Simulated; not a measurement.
# O4Si4H2Li2, r2SCAN: a self-consistent calculation at fixed positions

Program: an electronic-structure code (development build), plane waves with its own PAW datasets. The cell is a known structure type with other elements put in, at an estimated volume. It was generated, and needn't be a real material.

## Input

Lengths are in Å, energies in eV and positions fractional. Keys for the starting density, mixing and convergence are left out.

```yaml
crystal:
  lattice:
    - [3.695602, 0.0, 0.0]
    - [1.070919, 5.349724, 0.0]
    - [0.487803, 1.831875, 8.051104]
  atoms:
    - { symbol: O, position: [0.89721, 0.81525, 0.71909] }
    - { symbol: O, position: [0.10279, 0.18475, 0.28091] }
    - { symbol: O, position: [0.59625, 0.27147, 0.64509] }
    - { symbol: O, position: [0.40375, 0.72853, 0.35491] }
    - { symbol: Si, position: [0.7996, 0.06094, 0.75257] }
    - { symbol: Si, position: [0.2004, 0.93906, 0.24743] }
    - { symbol: Si, position: [0.9194, 0.10644, 0.93227] }
    - { symbol: Si, position: [0.0806, 0.89356, 0.06773] }
    - { symbol: H, position: [0.860289, 0.321404, 0.94742] }
    - { symbol: H, position: [0.139711, 0.678596, 0.05258] }
    - { symbol: Li, position: [0.4499, 0.6788, 0.6228] }
    - { symbol: Li, position: [0.5501, 0.3212, 0.3772] }
kpoints:
  mp_grid: { grid: [5, 4, 3], shift: [0.5, 0.5, 0.0] }
magnetization:
  spin_polarized: false
scf:
  occupations: { method: fermi_dirac, width: 0.0259 }
  lower_state_search: "off"
hamiltonian:
  pseudopotentials: { kind: paw }
  xc: r2scan
basis:
  ecutwfc: 500
```

## Result

- Free energy: -5246.9721 eV per cell, -437.2477 eV per atom (its zero depends on the PAW datasets)
- Energy extrapolated to zero smearing: -5246.9721 eV per cell
- Valence electrons: 48
- k-points at the start of the run: 30
- Spin: not polarised

Electrons near each atom are the smooth valence density's integral over a sphere (radii in Å: O 0.95, Si 1.40, H 0.66, Li 1.40). The spheres may overlap, only waves up to 11 Å⁻¹ are summed, and the values aren't ionic charges.

| Atom | Electrons |
|---|---|
| O 1 | 5.98 |
| O 2 | 5.98 |
| O 3 | 5.98 |
| O 4 | 5.98 |
| Si 5 | 8.50 |
| Si 6 | 8.50 |
| Si 7 | 5.62 |
| Si 8 | 5.62 |
| H 9 | 0.92 |
| H 10 | 0.92 |
| Li 11 | 2.69 |
| Li 12 | 2.69 |

Long-wave Fourier components of the smooth valence density, as its integral over the cell times exp(-iG·r), in electrons:

| h k l | d, Å | Re | Im |
|---|---|---|---|
| 0 0 1 | 8.051 | -5.20 | 0.00 |
| 0 1 0 | 5.216 | 8.93 | 0.00 |
| 0 1 1 | 4.902 | 4.00 | 0.00 |
| 0 0 2 | 4.026 | -11.9 | 0.00 |
| 0 1 -1 | 3.992 | 4.87 | 0.00 |
| 1 0 0 | 3.623 | 1.32 | 0.00 |
| 0 1 2 | 3.596 | -4.93 | 0.00 |
| 1 0 1 | 3.322 | -3.38 | 0.00 |
| 1 0 -1 | 3.286 | 22.4 | 0.00 |
| 1 1 0 | 3.279 | 12.4 | 0.00 |
| 1 1 1 | 3.213 | -16.3 | 0.00 |
| 0 1 -2 | 2.892 | -3.57 | 0.00 |
| 1 1 -1 | 2.886 | 10.7 | 0.00 |
| 1 1 2 | 2.757 | 8.84 | 0.00 |

This state isn't known to be the ground state.
